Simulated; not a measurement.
# Pt2H8K4, a composed functional: a self-consistent calculation at fixed positions

Program: an electronic-structure code (development build), plane waves with its own PAW datasets. The cell is disordered. It was generated, and needn't be a real material.

## Input

Lengths are in Å, energies in eV and positions fractional. Keys for the starting density, mixing and convergence are left out.

```yaml
crystal:
  lattice:
    - [6.618608, -0.258341, -1.096119]
    - [0.537044, 6.477376, 0.293579]
    - [0.81108, -0.433762, 5.759618]
  atoms:
    - { symbol: Pt, position: [0.673174, 0.867676, 0.961944] }
    - { symbol: Pt, position: [0.770633, 0.060093, 0.405311] }
    - { symbol: H, position: [0.363835, 0.863497, 0.888449] }
    - { symbol: H, position: [0.492078, 0.942763, 0.491539] }
    - { symbol: H, position: [0.512984, 0.076935, 0.192428] }
    - { symbol: H, position: [0.93015, 0.404949, 0.828304] }
    - { symbol: H, position: [0.828605, 0.313439, 0.211468] }
    - { symbol: H, position: [0.843806, 0.604054, 0.802898] }
    - { symbol: H, position: [0.14979, 0.106404, 0.503582] }
    - { symbol: H, position: [0.061249, 0.936589, 0.389237] }
    - { symbol: K, position: [0.120694, 0.131918, 0.04493] }
    - { symbol: K, position: [0.140626, 0.583408, 0.539625] }
    - { symbol: K, position: [0.570084, 0.337617, 0.888238] }
    - { symbol: K, position: [0.638771, 0.601349, 0.400747] }
kpoints:
  mp_grid: { grid: [3, 3, 3], shift: [0.0, 0.0, 0.0] }
magnetization:
  spin_polarized: false
scf:
  occupations: { method: fermi_dirac }
  lower_state_search: "off"
hamiltonian:
  pseudopotentials: { kind: paw }
  xc: { exchange: r2scan, correlation: pbesol }
basis:
  ecutwfc: 500
```

## Result

- Free energy: -31406.6864 eV per cell, -2243.3347 eV per atom (its zero depends on the PAW datasets)
- Energy extrapolated to zero smearing: -31406.6295 eV per cell
- Valence electrons: 80
- k-points at the start of the run: 14
- Spin: not polarised

Electrons near each atom are the smooth valence density's integral over a sphere (radii in Å: Pt 1.40, H 0.66, K 1.40). The spheres may overlap, only waves up to 11 Å⁻¹ are summed, and the values aren't ionic charges.

| Atom | Electrons |
|---|---|
| Pt 1 | 16.71 |
| Pt 2 | 16.68 |
| H 3 | 0.55 |
| H 4 | 0.53 |
| H 5 | 0.54 |
| H 6 | 0.58 |
| H 7 | 0.61 |
| H 8 | 0.54 |
| H 9 | 0.52 |
| H 10 | 0.55 |
| K 11 | 7.88 |
| K 12 | 7.83 |
| K 13 | 7.88 |
| K 14 | 7.90 |

Long-wave Fourier components of the smooth valence density, as its integral over the cell times exp(-iG·r), in electrons:

| h k l | d, Å | Re | Im |
|---|---|---|---|
| 1 0 0 | 6.708 | -6.00 | 28.9 |
| 0 1 0 | 6.501 | 16.6 | 1.82 |
| 0 0 1 | 5.830 | 1.45 | -4.81 |
| 1 1 0 | 4.753 | -3.64 | 9.52 |
| 1 -1 0 | 4.588 | 6.10 | 20.5 |
| 1 0 -1 | 4.446 | -15.0 | 3.89 |
| 0 1 -1 | 4.378 | 10.8 | 8.11 |
| 1 0 1 | 4.356 | -2.62 | -3.19 |
| 0 1 1 | 4.304 | 4.51 | -9.11 |
| 1 1 -1 | 3.734 | -11.1 | -5.18 |
| 1 1 1 | 3.636 | -14.9 | -15.1 |
| 1 -1 -1 | 3.609 | 5.05 | -0.21 |
| 1 -1 1 | 3.602 | 18.2 | -6.51 |
| 2 0 0 | 3.354 | -15.1 | -26.0 |

This state isn't known to be the ground state.
